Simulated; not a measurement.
# Bi2Te2I2, PBE: a self-consistent calculation at fixed positions

Program: an electronic-structure code (development build), plane waves with its own PAW datasets. The cell is a known structure type with other elements put in, at an estimated volume. It was generated, and needn't be a real material.

## Input

Lengths are in Å, energies in eV and positions fractional. Keys for the starting density, mixing and convergence are left out.

```yaml
crystal:
  lattice:
    - [7.634318, 0.0, 0.0]
    - [0.412596, 6.015782, 3.964843]
    - [-1.18817, -1.02435, 3.964843]
  atoms:
    - { symbol: Bi, position: [0.75337, 0.51507, 0.61913] }
    - { symbol: Bi, position: [0.24663, 0.48493, 0.38087] }
    - { symbol: Te, position: [0.09445, 0.25352, 0.92048] }
    - { symbol: Te, position: [0.90555, 0.74648, 0.07952] }
    - { symbol: I, position: [0.63647, 0.20036, 0.21804] }
    - { symbol: I, position: [0.36353, 0.79964, 0.78196] }
kpoints:
  mp_grid: { grid: [3, 3, 5], shift: [0.0, 0.5, 0.5] }
magnetization:
  spin_polarized: false
scf:
  occupations: { method: fermi_dirac }
  lower_state_search: "off"
hamiltonian:
  pseudopotentials: { kind: paw }
  xc: pbe
basis:
  ecutwfc: 420
```

## Result

- Free energy: -53780.5248 eV per cell, -8963.4208 eV per atom (its zero depends on the PAW datasets)
- Energy extrapolated to zero smearing: -53780.5246 eV per cell
- Valence electrons: 96
- k-points at the start of the run: 23
- Spin: not polarised

Electrons near each atom are the smooth valence density's integral over a sphere (radii in Å: Bi 1.40, Te 1.40, I 1.40). The spheres may overlap, only waves up to 11 Å⁻¹ are summed, and the values aren't ionic charges.

| Atom | Electrons |
|---|---|
| Bi 1 | 12.73 |
| Bi 2 | 12.73 |
| Te 3 | 14.11 |
| Te 4 | 14.11 |
| I 5 | 15.07 |
| I 6 | 15.07 |

Long-wave Fourier components of the smooth valence density, as the integral over the cell of the density times exp(-iG·r), in electrons:

| h k l | d, Å | Re | Im |
|---|---|---|---|
| 1 0 0 | 7.247 | 4.26 | 0.00 |
| 0 1 0 | 6.816 | -16.9 | 0.00 |
| 1 1 0 | 5.390 | -3.24 | 0.00 |
| 1 -1 0 | 4.627 | -9.59 | 0.00 |
| 1 0 -1 | 3.965 | 2.24 | 0.00 |
| 0 1 1 | 3.965 | 2.24 | 0.00 |
| 0 0 1 | 3.874 | 10.4 | 0.00 |
| 1 -1 -1 | 3.871 | 10.4 | 0.00 |
| 2 0 0 | 3.623 | -13.8 | 0.00 |
| 2 1 0 | 3.422 | -24.1 | 0.00 |
| 0 2 0 | 3.408 | -21.5 | 0.00 |
| 1 2 0 | 3.282 | 8.68 | 0.00 |
| 1 1 1 | 3.185 | 30.4 | 0.00 |
| 2 0 -1 | 3.184 | 30.4 | 0.00 |

This state isn't known to be the ground state.
